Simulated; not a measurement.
# W2Ni2, PBE: a self-consistent calculation at fixed positions

Program: an electronic-structure code (development build), plane waves with its own PAW datasets. The cell is a known structure type with other elements put in, at an estimated volume, with no exact symmetry. It was generated, and needn't be a real material.

## Input

Lengths are in Å, energies in eV and positions fractional. Keys for the starting density, mixing and convergence are left out.

```yaml
crystal:
  lattice:
    - [2.891294, -0.000505, 0.000164]
    - [-0.000505, 2.89319, 0.0011]
    - [0.000328, 0.0022, 5.794068]
  atoms:
    - { symbol: W, position: [0.998988, 0.974758, 0.4703905] }
    - { symbol: Ni, position: [0.51255, 0.51776, 0.273344], spin: 1.57, spin_axis: [-0.95793, -0.17902, 0.22431] }
    - { symbol: W, position: [0.998988, 0.974758, 0.9703905] }
    - { symbol: Ni, position: [0.51255, 0.51776, 0.773344], spin: 1.57, spin_axis: [0.06654, -0.89883, -0.43322] }
kpoints:
  mp_grid: { grid: [6, 6, 3], shift: [0.5, 0.5, 0.0] }
magnetization:
  noncollinear: true
  spin_orbit: false
scf:
  occupations: { method: gaussian, width: 0.0297 }
hamiltonian:
  pseudopotentials: { kind: paw }
  xc: pbe
basis:
  ecutwfc: 420
```

## Result

The moments were held by a constraint that the input above leaves out: spin_locking {"lock_directions": true}.

- Free energy: -32446.4928 eV per cell, -8111.6232 eV per atom (its zero depends on the PAW datasets)
- Energy extrapolated to zero smearing: -32446.4920 eV per cell
- Valence electrons: 64
- k-points at the start of the run: 54
- Spin: spinor wavefunctions, with every site's spin moment under 0.01 μB

Electrons near each atom are the smooth valence density's integral over a sphere (radii in Å: W 1.40, Ni 1.38). The spheres may overlap, only waves up to 11 Å⁻¹ are summed, and the values aren't ionic charges.

| Atom | Electrons |
|---|---|
| W 1 | 12.96 |
| Ni 2 | 18.65 |
| W 3 | 12.96 |
| Ni 4 | 18.65 |

Long-wave Fourier components of the smooth valence density, as the integral over the cell of the density times exp(-iG·r), in electrons:

| h k l | d, Å | Re | Im |
|---|---|---|---|
| 0 0 2 | 2.897 | -12.5 | 13.0 |
| 0 1 0 | 2.893 | -12.7 | 5.27 |
| 1 0 0 | 2.891 | -12.6 | 2.22 |
| 0 1 2 | 2.048 | 26.5 | -4.32 |
| 1 0 2 | 2.047 | 27.3 | -4.77 |
| 0 1 -2 | 2.046 | 28.8 | 2.15 |
| 1 0 -2 | 2.046 | 28.3 | 1.66 |
| 1 -1 0 | 2.046 | 29.2 | -0.53 |
| 1 1 0 | 2.045 | 28.8 | -2.70 |
| 1 -1 -2 | 1.671 | -12.2 | -8.13 |
| 1 1 2 | 1.671 | -11.1 | 10.7 |
| 1 -1 2 | 1.671 | -12.0 | 5.61 |
| 1 1 -2 | 1.670 | -12.5 | -2.83 |
| 0 0 4 | 1.448 | 14.8 | -6.04 |
